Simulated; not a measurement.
# Te2Rb4O6, a composed functional: a self-consistent calculation at fixed positions

Program: an electronic-structure code (development build), plane waves with its own PAW datasets. The cell is strained, with displaced atoms. It was generated, and needn't be a real material.

## Input

Lengths are in Å, energies in eV and positions fractional. Keys for the starting density, mixing and convergence are left out.

```yaml
crystal:
  lattice:
    - [0.069438, 6.585088, 0.026801]
    - [5.669552, -3.232321, -0.089352]
    - [0.101223, -0.030979, -7.316112]
  atoms:
    - { symbol: Te, position: [0.348054, 0.706546, 0.659563] }
    - { symbol: Te, position: [0.646966, 0.30446, 0.341918] }
    - { symbol: Rb, position: [0.679157, 0.330089, 0.868658] }
    - { symbol: Rb, position: [0.339473, 0.648017, 0.11302] }
    - { symbol: O, position: [0.786398, 0.538956, 0.542174] }
    - { symbol: O, position: [0.252922, 0.492195, 0.450746] }
    - { symbol: Rb, position: [0.006508, 0.024558, 0.514039] }
    - { symbol: Rb, position: [0.972056, 0.99741, 0.999082] }
    - { symbol: O, position: [0.208231, 0.834271, 0.767869] }
    - { symbol: O, position: [0.375666, 0.188519, 0.247036] }
    - { symbol: O, position: [0.798728, 0.176969, 0.216763] }
    - { symbol: O, position: [0.615306, 0.808641, 0.769989] }
kpoints:
  mp_grid: { grid: [3, 3, 3], shift: [0.5, 0.5, 0.5] }
magnetization:
  spin_polarized: false
scf:
  occupations: { method: methfessel_paxton, width: 0.0877 }
  lower_state_search: "off"
hamiltonian:
  pseudopotentials: { kind: paw }
  xc: { exchange: r2scan, correlation: pbe }
basis:
  ecutwfc: 500
```

## Result

- Free energy: -30505.7827 eV per cell, -2542.1486 eV per atom (its zero depends on the PAW datasets)
- Energy extrapolated to zero smearing: -30505.7838 eV per cell
- Valence electrons: 104
- k-points at the start of the run: 14
- Spin: not polarised

Electrons near each atom are the smooth valence density's integral over a sphere (radii in Å: Te 1.40, Rb 1.40, O 0.95). The spheres may overlap, only waves up to 11 Å⁻¹ are summed, and the values aren't ionic charges.

| Atom | Electrons |
|---|---|
| Te 1 | 15.32 |
| Te 2 | 15.07 |
| Rb 3 | 7.49 |
| Rb 4 | 7.50 |
| O 5 | 5.59 |
| O 6 | 5.61 |
| Rb 7 | 7.51 |
| Rb 8 | 7.51 |
| O 9 | 5.86 |
| O 10 | 5.86 |
| O 11 | 5.76 |
| O 12 | 5.84 |

Long-wave Fourier components of the smooth valence density, as its integral over the cell times exp(-iG·r), in electrons:

| h k l | d, Å | Re | Im |
|---|---|---|---|
| 0 0 1 | 7.314 | -13.2 | 1.21 |
| 1 0 0 | 5.755 | -12.4 | 0.64 |
| 0 1 0 | 5.702 | -3.36 | -0.27 |
| 1 -1 0 | 5.650 | -11.8 | 1.94 |
| 0 1 1 | 4.557 | -21.5 | 2.08 |
| 1 0 1 | 4.536 | 10.8 | 3.05 |
| 1 -1 -1 | 4.517 | 10.5 | 4.38 |
| 1 0 -1 | 4.509 | -6.61 | 1.12 |
| 0 1 -1 | 4.438 | 42.7 | -1.82 |
| 1 -1 1 | 4.426 | -6.23 | 1.01 |
| 0 0 2 | 3.657 | -9.15 | -0.19 |
| 1 1 0 | 3.323 | 35.8 | -0.57 |
| 2 -1 0 | 3.292 | 30.5 | -0.34 |
| 1 -2 0 | 3.262 | 35.2 | 1.07 |

This state isn't known to be the ground state.
